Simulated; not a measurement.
# GdGePd2, PBE +U: a self-consistent calculation at fixed positions

Program: an electronic-structure code (development build), plane waves with its own PAW datasets. The cell is a known structure type with other elements put in, then strained and with its atoms displaced. It was generated, and needn't be a real material.

## Input

Lengths are in Å, energies in eV and positions fractional. Keys for the starting density, mixing and convergence are left out.

```yaml
crystal:
  lattice:
    - [0.01779, 3.273648, 3.374776]
    - [3.363165, 0.009013, 3.383553]
    - [3.349129, 3.268389, 0.02305]
  atoms:
    - { symbol: Gd, position: [0.52471, 0.49635, 0.524269] }
    - { symbol: Ge, position: [0.007676, 0.997063, 0.02108] }
    - { symbol: Pd, position: [0.280692, 0.21868, 0.253316] }
    - { symbol: Pd, position: [0.724224, 0.773025, 0.734617] }
kpoints:
  mp_grid: { grid: [5, 5, 5], shift: [0.5, 0.0, 0.5] }
magnetization:
  spin_polarized: true
scf:
  occupations: { method: gaussian, width: 0.0653 }
hamiltonian:
  pseudopotentials: { kind: paw }
  xc: pbe
  hubbard:
    projectors: all-electron-ortho-atomic
    sites:
      - { species: Gd, l: f, u_eff: 4.54 }
      - { species: Pd, l: d, u_eff: 3.37 }
basis:
  ecutwfc: 420
```

## Result

- Free energy: -27573.3307 eV per cell, -6893.3327 eV per atom (its zero depends on the PAW datasets)
- Energy extrapolated to zero smearing: -27573.3286 eV per cell
- Valence electrons: 68
- k-points at the start of the run: 63
- Spin: collinear
- Total spin moment of the cell: about 7.2 μB

Electrons near each atom are the smooth valence density's integral over a sphere (radii in Å: Gd 1.40, Ge 1.40, Pd 1.40). The spheres may overlap, only waves up to 11 Å⁻¹ are summed, and the values aren't ionic charges. The spin moments are the program's own, from other spheres that don't overlap.

| Atom | Electrons | Spin moment, μB |
|---|---|---|
| Gd 1 | 15.79 | 6.99 |
| Ge 2 | 12.81 | 0.00 |
| Pd 3 | 17.41 | 0.01 |
| Pd 4 | 17.44 | 0.00 |

Long-wave Fourier components of the smooth valence density, as its integral over the cell times exp(-iG·r), in electrons:

| h k l | d, Å | Re | Im |
|---|---|---|---|
| 1 1 1 | 3.860 | 0.62 | 1.85 |
| 0 1 0 | 3.846 | 3.16 | 0.04 |
| 1 0 0 | 3.833 | -6.25 | 1.47 |
| 0 0 1 | 3.825 | -3.08 | 0.40 |
| 1 1 0 | 3.368 | -3.95 | -2.09 |
| 0 1 1 | 3.347 | -3.78 | -4.26 |
| 1 0 1 | 3.267 | -3.75 | -5.75 |
| 1 2 1 | 2.385 | 34.7 | -1.89 |
| 1 0 -1 | 2.363 | 34.8 | -0.32 |
| 2 1 1 | 2.350 | 33.2 | -4.54 |
| 0 1 -1 | 2.340 | 33.8 | 2.40 |
| 1 1 2 | 2.339 | 33.2 | -4.16 |
| 1 -1 0 | 2.337 | 33.2 | -2.67 |
| 2 2 1 | 2.032 | 0.06 | 1.20 |

This state isn't known to be the ground state.
